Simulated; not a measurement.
# SbZn, PBE with spin-orbit coupling: a self-consistent calculation at fixed positions

Program: an electronic-structure code (development build), plane waves with its own PAW datasets. The cell is a known structure type with other elements put in, at an estimated volume. It was generated, and needn't be a real material.

## Input

Lengths are in Å, energies in eV and positions fractional. Keys for the starting density, mixing and convergence are left out.

```yaml
crystal:
  lattice:
    - [3.777508, 0.0, 0.0]
    - [0.0, 3.777508, 0.0]
    - [0.0, 0.0, 3.777508]
  atoms:
    - { symbol: Sb, position: [0.5, 0.5, 0.5] }
    - { symbol: Zn, position: [0.0, 0.0, 0.0] }
kpoints:
  mp_grid: { grid: [5, 5, 5], shift: [0.0, 0.0, 0.0] }
magnetization:
  noncollinear: true
  spin_orbit: true
scf:
  occupations: { method: fermi_dirac }
hamiltonian:
  pseudopotentials: { kind: paw_fr }
  xc: pbe
basis:
  ecutwfc: 420
```

## Result

- Free energy: -9805.3899 eV per cell, -4902.6950 eV per atom (its zero depends on the PAW datasets)
- Energy extrapolated to zero smearing: -9805.3719 eV per cell
- Valence electrons: 27
- k-points at the start of the run: 10
- Spin: spinor wavefunctions, with every site's spin moment under 0.01 μB

Electrons near each atom are the smooth valence density's integral over a sphere (radii in Å: Sb 1.40, Zn 1.40). The spheres may overlap, only waves up to 11 Å⁻¹ are summed, and the values aren't ionic charges.

| Atom | Electrons |
|---|---|
| Sb 1 | 12.83 |
| Zn 2 | 10.90 |

Long-wave Fourier components of the smooth valence density, as its integral over the cell times exp(-iG·r), in electrons:

| h k l | d, Å | Re | Im |
|---|---|---|---|
| 0 0 1 | 3.777 | -1.01 | 0.00 |
| 0 1 0 | 3.777 | -1.01 | 0.00 |
| 1 0 0 | 3.777 | -1.01 | 0.00 |
| 0 1 1 | 2.671 | 15.8 | 0.00 |
| 0 1 -1 | 2.671 | 15.8 | 0.00 |
| 1 0 1 | 2.671 | 15.8 | 0.00 |
| 1 0 -1 | 2.671 | 15.8 | 0.00 |
| 1 1 0 | 2.671 | 15.8 | 0.00 |
| 1 -1 0 | 2.671 | 15.8 | 0.00 |
| 1 1 1 | 2.181 | 0.37 | 0.00 |
| 1 1 -1 | 2.181 | 0.37 | 0.00 |
| 1 -1 1 | 2.181 | 0.37 | 0.00 |
| 1 -1 -1 | 2.181 | 0.37 | 0.00 |
| 0 0 2 | 1.889 | 11.6 | 0.00 |

This state isn't known to be the ground state.
